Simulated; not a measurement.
# CdSnCu2S4, r2SCAN: a self-consistent calculation at fixed positions

Program: an electronic-structure code (development build), plane waves with its own PAW datasets. The cell is a known structure type with other elements put in, at an estimated volume. It was generated, and needn't be a real material.

## Input

Lengths are in Å, energies in eV and positions fractional. Keys for the starting density, mixing and convergence are left out.

```yaml
crystal:
  lattice:
    - [0.0, 5.540073, 0.0]
    - [5.540073, 0.0, 0.0]
    - [2.770036, 2.770036, -5.391339]
  atoms:
    - { symbol: Cd, position: [0.0, 0.0, 0.0] }
    - { symbol: Sn, position: [0.5, 0.5, 0.0] }
    - { symbol: Cu, position: [0.25, 0.75, 0.5] }
    - { symbol: Cu, position: [0.75, 0.25, 0.5] }
    - { symbol: S, position: [0.60342, 0.60342, 0.27356] }
    - { symbol: S, position: [0.39658, 0.87698, 0.72644] }
    - { symbol: S, position: [0.12302, 0.12302, 0.27356] }
    - { symbol: S, position: [0.87698, 0.39658, 0.72644] }
kpoints:
  mp_grid: { grid: [4, 4, 4], shift: [0.0, 0.0, 0.0] }
magnetization:
  spin_polarized: false
scf:
  occupations: { method: fermi_dirac, width: 0.0106 }
  lower_state_search: "off"
hamiltonian:
  pseudopotentials: { kind: paw }
  xc: r2scan
basis:
  ecutwfc: 500
```

## Result

- Free energy: -31196.7193 eV per cell, -3899.5899 eV per atom (its zero depends on the PAW datasets)
- Energy extrapolated to zero smearing: -31196.7193 eV per cell
- Valence electrons: 96
- k-points at the start of the run: 13
- Spin: not polarised

Electrons near each atom are the smooth valence density's integral over a sphere (radii in Å: Cd 1.40, Sn 1.40, Cu 1.40, S 1.32). The spheres may overlap, only waves up to 11 Å⁻¹ are summed, and the values aren't ionic charges.

| Atom | Electrons |
|---|---|
| Cd 1 | 18.78 |
| Sn 2 | 12.40 |
| Cu 3 | 18.74 |
| Cu 4 | 18.74 |
| S 5 | 5.49 |
| S 6 | 5.49 |
| S 7 | 5.49 |
| S 8 | 5.49 |

Long-wave Fourier components of the smooth valence density, as its integral over the cell times exp(-iG·r), in electrons:

| h k l | d, Å | Re | Im |
|---|---|---|---|
| 0 0 1 | 5.391 | -8.71 | 0.00 |
| 0 1 0 | 4.928 | 5.24 | 0.00 |
| 0 1 1 | 4.928 | 5.24 | 0.00 |
| 1 0 0 | 4.928 | 5.24 | 0.00 |
| 1 0 1 | 4.928 | 5.24 | 0.00 |
| 1 1 1 | 3.917 | -6.94 | 0.00 |
| 1 -1 0 | 3.917 | -6.94 | 0.00 |
| 1 1 0 | 3.169 | 52.2 | -11.4 |
| 1 1 2 | 3.169 | 52.2 | 11.4 |
| 1 -1 1 | 3.169 | 52.2 | -11.4 |
| 1 -1 -1 | 3.169 | 52.2 | 11.4 |
| 0 1 2 | 3.015 | 6.00 | 0.00 |
| 1 0 2 | 3.015 | 6.00 | 0.00 |
| 0 1 -1 | 3.015 | 6.00 | 0.00 |

This state isn't known to be the ground state.
